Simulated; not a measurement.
# Ca2Al4Er2Os4, a composed functional +U: a self-consistent calculation at fixed positions

Program: an electronic-structure code (development build), plane waves with its own PAW datasets. The cell is a stack of two films. It was generated, and needn't be a real material.

## Input

Lengths are in Å, energies in eV and positions fractional. Keys for the starting density, mixing and convergence are left out.

```yaml
crystal:
  lattice:
    - [5.660011, -0.029287, -0.038549]
    - [2.855369, -4.593481, 0.046588]
    - [-0.069614, -0.137339, 9.739237]
  atoms:
    - { symbol: Ca, position: [0.538409, 0.96941, 0.414773] }
    - { symbol: Ca, position: [0.193975, 0.649222, 0.301677] }
    - { symbol: Al, position: [0.703501, 0.687091, 0.091634] }
    - { symbol: Al, position: [0.892042, 0.297453, 0.356858] }
    - { symbol: Al, position: [0.743669, 0.120133, 0.10095] }
    - { symbol: Al, position: [0.23205, 0.152359, 0.094716] }
    - { symbol: Er, position: [0.950303, 0.498774, 0.641082] }
    - { symbol: Er, position: [0.272113, 0.809829, 0.69571] }
    - { symbol: Os, position: [0.753076, 0.364879, 0.877303] }
    - { symbol: Os, position: [0.610388, 0.184984, 0.652871] }
    - { symbol: Os, position: [0.292783, 0.323843, 0.866277] }
    - { symbol: Os, position: [0.777251, 0.807743, 0.855955] }
kpoints:
  mp_grid: { grid: [4, 4, 2], shift: [0.0, 0.0, 0.0] }
magnetization:
  spin_polarized: false
scf:
  occupations: { method: fermi_dirac }
hamiltonian:
  pseudopotentials: { kind: paw }
  xc: { exchange: r2scan, correlation: pbesol }
  hubbard:
    projectors: all-electron-ortho-atomic
    sites: [{ species: Er, l: f, u_eff: 3.52 }]
basis:
  ecutwfc: 500
```

## Result

- Free energy: -75673.1324 eV per cell, -6306.0944 eV per atom (its zero depends on the PAW datasets)
- Energy extrapolated to zero smearing: -75672.9703 eV per cell
- Valence electrons: 140
- k-points at the start of the run: 20
- Spin: not polarised

Electrons near each atom are the smooth valence density's integral over a sphere (radii in Å: Ca 1.40, Al 1.40, Er 1.40, Os 1.40). The spheres may overlap, only waves up to 11 Å⁻¹ are summed, and the values aren't ionic charges.

| Atom | Electrons |
|---|---|
| Ca 1 | 8.59 |
| Ca 2 | 8.45 |
| Al 3 | 2.32 |
| Al 4 | 1.96 |
| Al 5 | 2.17 |
| Al 6 | 2.16 |
| Er 7 | 20.39 |
| Er 8 | 20.10 |
| Os 9 | 14.97 |
| Os 10 | 14.91 |
| Os 11 | 14.94 |
| Os 12 | 15.12 |

Eigenvalues of the Hubbard occupation matrices (for one spin):

- Er 7 4f: 0.01 0.90 0.95 0.98 0.99 0.99 1.00
- Er 8 4f: 0.00 0.92 0.97 0.98 0.99 1.00 1.00

Long-wave Fourier components of the smooth valence density, as its integral over the cell times exp(-iG·r), in electrons:

| h k l | d, Å | Re | Im |
|---|---|---|---|
| 0 0 1 | 9.736 | -4.77 | 62.1 |
| 0 0 2 | 4.868 | -27.3 | 4.70 |
| 1 1 0 | 4.838 | -13.2 | 8.18 |
| 1 0 0 | 4.790 | 0.28 | 5.92 |
| 0 1 0 | 4.577 | -12.0 | 1.31 |
| 1 0 -1 | 4.345 | 6.34 | 4.35 |
| 1 1 1 | 4.337 | 3.30 | -3.27 |
| 1 1 -1 | 4.327 | -1.09 | 5.21 |
| 1 0 1 | 4.253 | -7.98 | 10.2 |
| 0 1 1 | 4.189 | 0.00 | -18.0 |
| 0 1 -1 | 4.097 | -7.50 | 1.48 |
| 1 0 -2 | 3.461 | 3.03 | 23.2 |
| 1 1 2 | 3.437 | -19.7 | -10.2 |
| 1 1 -2 | 3.426 | -3.23 | 5.17 |

This state isn't known to be the ground state.
